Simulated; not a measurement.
# Ti2Ge2Dy2, a composed functional: a self-consistent calculation at fixed positions

Program: an electronic-structure code (development build), plane waves with its own PAW datasets. The cell matches entry 1526898 of the Crystallography Open Database, at 1.035 times its volume per atom.

## Input

Lengths are in Å, energies in eV and positions fractional. Keys for the starting density, mixing and convergence are left out.

```yaml
crystal:
  lattice:
    - [4.080768, 0.0, 0.0]
    - [0.0, 4.080768, 0.0]
    - [0.0, 0.0, 7.69418]
  atoms:
    - { symbol: Ti, position: [0.75, 0.25, 0.0] }
    - { symbol: Ti, position: [0.25, 0.75, 0.0] }
    - { symbol: Ge, position: [0.25, 0.25, 0.259] }
    - { symbol: Ge, position: [0.75, 0.75, 0.741] }
    - { symbol: Dy, position: [0.25, 0.25, 0.656] }
    - { symbol: Dy, position: [0.75, 0.75, 0.344] }
kpoints:
  mp_grid: { grid: [3, 3, 1], shift: [0, 0, 0] }
magnetization:
  spin_polarized: false
scf:
  occupations: { method: gaussian, width: 0.1977 }
hamiltonian:
  pseudopotentials: { kind: paw }
  xc:
    exchange: pbe
    correlation: pbe
    exx: { coeff: 0.355, omega: 0.28 }
basis:
  ecutwfc: 420
```

## Result

The hybrid ran on the mesh above. Its free energy and density were then corrected to a 5×5×3 mesh, by adding the change that a PBE run showed between the two meshes.

- Free energy: -34793.6870 eV per cell, -5798.9478 eV per atom (its zero depends on the PAW datasets)
- Valence electrons: 92
- Spin: not polarised

Electrons near each atom are the smooth valence density's integral over a sphere (radii in Å: Ti 1.40, Ge 1.40, Dy 1.40). The spheres may overlap, only waves up to 11 Å⁻¹ are summed, and the values aren't ionic charges.

| Atom | Electrons |
|---|---|
| Ti 1 | 10.67 |
| Ti 2 | 10.67 |
| Ge 3 | 13.12 |
| Ge 4 | 13.12 |
| Dy 5 | 17.94 |
| Dy 6 | 17.94 |

Long-wave Fourier components of the smooth valence density, as its integral over the cell times exp(-iG·r), in electrons:

| h k l | d, Å | Re | Im |
|---|---|---|---|
| 0 0 1 | 7.694 | 0.09 | 0.00 |
| 0 0 2 | 3.847 | -16.2 | 0.00 |
| 0 1 1 | 3.605 | 2.33 | 0.00 |
| 0 1 -1 | 3.605 | -2.33 | 0.00 |
| 1 0 1 | 3.605 | 2.35 | 0.00 |
| 1 0 -1 | 3.605 | -2.35 | 0.00 |
| 1 1 0 | 2.885 | -30.0 | -0.03 |
| 1 -1 0 | 2.885 | 30.1 | 0.04 |
| 0 1 2 | 2.799 | -20.1 | 0.00 |
| 0 1 -2 | 2.799 | 20.1 | 0.00 |
| 1 0 2 | 2.799 | -20.1 | 0.03 |
| 1 0 -2 | 2.799 | 20.1 | -0.03 |
| 1 1 1 | 2.702 | 27.3 | 0.00 |
| 1 1 -1 | 2.702 | 27.3 | 0.00 |

A later search on this cell and these settings reached a lower state, so the state above isn't the ground state.
